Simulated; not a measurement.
# Pt12P4, r2SCAN: a self-consistent calculation at fixed positions

Program: an electronic-structure code (development build), plane waves with its own PAW datasets. The cell is a slab in vacuum. It was generated, and needn't be a real material.

## Input

Lengths are in Å, energies in eV and positions fractional. Keys for the starting density, mixing and convergence are left out.

```yaml
crystal:
  lattice:
    - [9.395188, 0.0, 0.0]
    - [0.100965, 5.157018, 0.0]
    - [0.0, 0.0, 11.796349]
  atoms:
    - { symbol: Pt, position: [0.146179, 0.848106, 0.109865] }
    - { symbol: Pt, position: [0.646888, 0.403677, 0.086312] }
    - { symbol: Pt, position: [0.964052, 0.629454, 0.297307] }
    - { symbol: Pt, position: [0.465388, 0.106107, 0.25912] }
    - { symbol: P, position: [0.185987, 0.412378, 0.061151] }
    - { symbol: P, position: [0.57882, 0.925702, 0.118448] }
    - { symbol: P, position: [0.010026, 0.086213, 0.262227] }
    - { symbol: P, position: [0.396128, 0.522514, 0.342185] }
    - { symbol: Pt, position: [0.949269, 0.307921, 0.08107] }
    - { symbol: Pt, position: [0.858132, 0.788511, 0.10184] }
    - { symbol: Pt, position: [0.392456, 0.219306, 0.026676] }
    - { symbol: Pt, position: [0.431436, 0.713781, 0.170397] }
    - { symbol: Pt, position: [0.660766, 0.694648, 0.299056] }
    - { symbol: Pt, position: [0.789447, 0.172584, 0.277503] }
    - { symbol: Pt, position: [0.231599, 0.880206, 0.359908] }
    - { symbol: Pt, position: [0.214268, 0.353964, 0.216457] }
kpoints:
  mp_grid: { grid: [2, 4, 1], shift: [0.0, 0.5, 0.0] }
magnetization:
  spin_polarized: false
scf:
  occupations: { method: methfessel_paxton, width: 0.0468 }
  lower_state_search: "off"
hamiltonian:
  pseudopotentials: { kind: paw }
  xc: r2scan
basis:
  ecutwfc: 500
```

## Result

- Free energy: -153467.0966 eV per cell, -9591.6935 eV per atom (its zero depends on the PAW datasets)
- Energy extrapolated to zero smearing: -153467.0970 eV per cell
- Valence electrons: 236
- k-points at the start of the run: 4
- Spin: not polarised

Electrons near each atom are the smooth valence density's integral over a sphere (radii in Å: Pt 1.40, P 1.39). The spheres may overlap, only waves up to 11 Å⁻¹ are summed, and the values aren't ionic charges.

| Atom | Electrons |
|---|---|
| Pt 1 | 17.02 |
| Pt 2 | 16.91 |
| Pt 3 | 16.91 |
| Pt 4 | 17.47 |
| P 5 | 6.49 |
| P 6 | 6.34 |
| P 7 | 5.28 |
| P 8 | 4.86 |
| Pt 9 | 17.06 |
| Pt 10 | 16.94 |
| Pt 11 | 17.06 |
| Pt 12 | 17.95 |
| Pt 13 | 16.91 |
| Pt 14 | 17.09 |
| Pt 15 | 16.89 |
| Pt 16 | 17.70 |

Long-wave Fourier components of the smooth valence density, as its integral over the cell times exp(-iG·r), in electrons:

| h k l | d, Å | Re | Im |
|---|---|---|---|
| 0 0 1 | 11.796 | 65.8 | -168 |
| 1 0 0 | 9.393 | -2.22 | -6.46 |
| 1 0 1 | 7.348 | -1.48 | 1.74 |
| 1 0 -1 | 7.348 | 0.27 | 0.25 |
| 0 0 2 | 5.898 | -45.9 | -44.2 |
| 0 1 0 | 5.157 | -1.02 | 3.53 |
| 1 0 2 | 4.995 | 6.33 | -8.02 |
| 1 0 -2 | 4.995 | 2.54 | -1.74 |
| 0 1 1 | 4.725 | 2.89 | -20.3 |
| 0 1 -1 | 4.725 | -21.4 | -18.9 |
| 2 0 0 | 4.697 | -3.05 | 14.4 |
| 1 1 0 | 4.558 | -5.63 | -4.28 |
| 1 -1 0 | 4.484 | -4.72 | -23.5 |
| 2 0 1 | 4.364 | 18.6 | 14.8 |

This state isn't known to be the ground state.
